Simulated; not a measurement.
# MoRhSr2O6, a composed functional: a self-consistent calculation at fixed positions

Program: an electronic-structure code (development build), plane waves with its own PAW datasets. The cell is disordered. It was generated, and needn't be a real material.

## Input

Lengths are in Å, energies in eV and positions fractional. Keys for the starting density, mixing and convergence are left out.

```yaml
crystal:
  lattice:
    - [4.846905, -0.244608, -0.873922]
    - [-1.00114, 5.226848, -0.783366]
    - [0.29008, -0.994096, 5.483076]
  atoms:
    - { symbol: Mo, position: [0.320956, 0.500784, 0.605395] }
    - { symbol: Rh, position: [0.303952, 0.839834, 0.284707] }
    - { symbol: Sr, position: [0.528407, 0.265037, 0.075288] }
    - { symbol: Sr, position: [0.911002, 0.845334, 0.854497] }
    - { symbol: O, position: [0.652585, 0.71473, 0.415119] }
    - { symbol: O, position: [0.948974, 0.945675, 0.44301] }
    - { symbol: O, position: [0.690639, 0.347269, 0.70197] }
    - { symbol: O, position: [0.126961, 0.445402, 0.957774] }
    - { symbol: O, position: [0.981452, 0.17662, 0.298248] }
    - { symbol: O, position: [0.861441, 0.424169, 0.486486] }
kpoints:
  mp_grid: { grid: [4, 4, 4], shift: [0.0, 0.0, 0.0] }
magnetization:
  spin_polarized: false
scf:
  occupations: { method: tetrahedron }
  lower_state_search: "off"
hamiltonian:
  pseudopotentials: { kind: paw }
  xc: { exchange: { b88: 0.31, pbe: 0.69 }, correlation: lda }
basis:
  ecutwfc: 420
```

## Result

- Free energy: -22089.0173 eV per cell, -2208.9017 eV per atom (its zero depends on the PAW datasets)
- Valence electrons: 87
- k-points at the start of the run: 36
- Spin: not polarised

Electrons near each atom are the smooth valence density's integral over a sphere (radii in Å: Mo 1.40, Rh 1.40, Sr 1.40, O 0.95). The spheres may overlap, only waves up to 11 Å⁻¹ are summed, and the values aren't ionic charges.

| Atom | Electrons |
|---|---|
| Mo 1 | 12.43 |
| Rh 2 | 16.15 |
| Sr 3 | 8.21 |
| Sr 4 | 8.26 |
| O 5 | 5.63 |
| O 6 | 5.53 |
| O 7 | 5.58 |
| O 8 | 5.55 |
| O 9 | 5.59 |
| O 10 | 5.60 |

Long-wave Fourier components of the smooth valence density, as its integral over the cell times exp(-iG·r), in electrons:

| h k l | d, Å | Re | Im |
|---|---|---|---|
| 0 0 1 | 5.173 | -13.9 | -8.31 |
| 0 1 0 | 4.913 | -6.77 | 4.39 |
| 1 0 0 | 4.733 | 2.21 | -6.16 |
| 0 1 -1 | 4.449 | -2.21 | 9.50 |
| 1 -1 0 | 3.957 | -1.63 | 2.33 |
| 1 0 -1 | 3.892 | 7.97 | -4.05 |
| 1 -1 1 | 3.353 | -3.86 | 2.27 |
| 1 0 1 | 3.194 | -8.00 | -0.50 |
| 1 1 -1 | 3.140 | 10.3 | 15.1 |
| 0 1 1 | 3.056 | 9.29 | -20.5 |
| 1 1 0 | 3.039 | 13.8 | 0.17 |
| 1 -1 -1 | 2.968 | -2.93 | -14.1 |
| 0 1 -2 | 2.728 | 2.01 | -17.8 |
| 0 2 -1 | 2.612 | -5.25 | -11.4 |

This state isn't known to be the ground state.
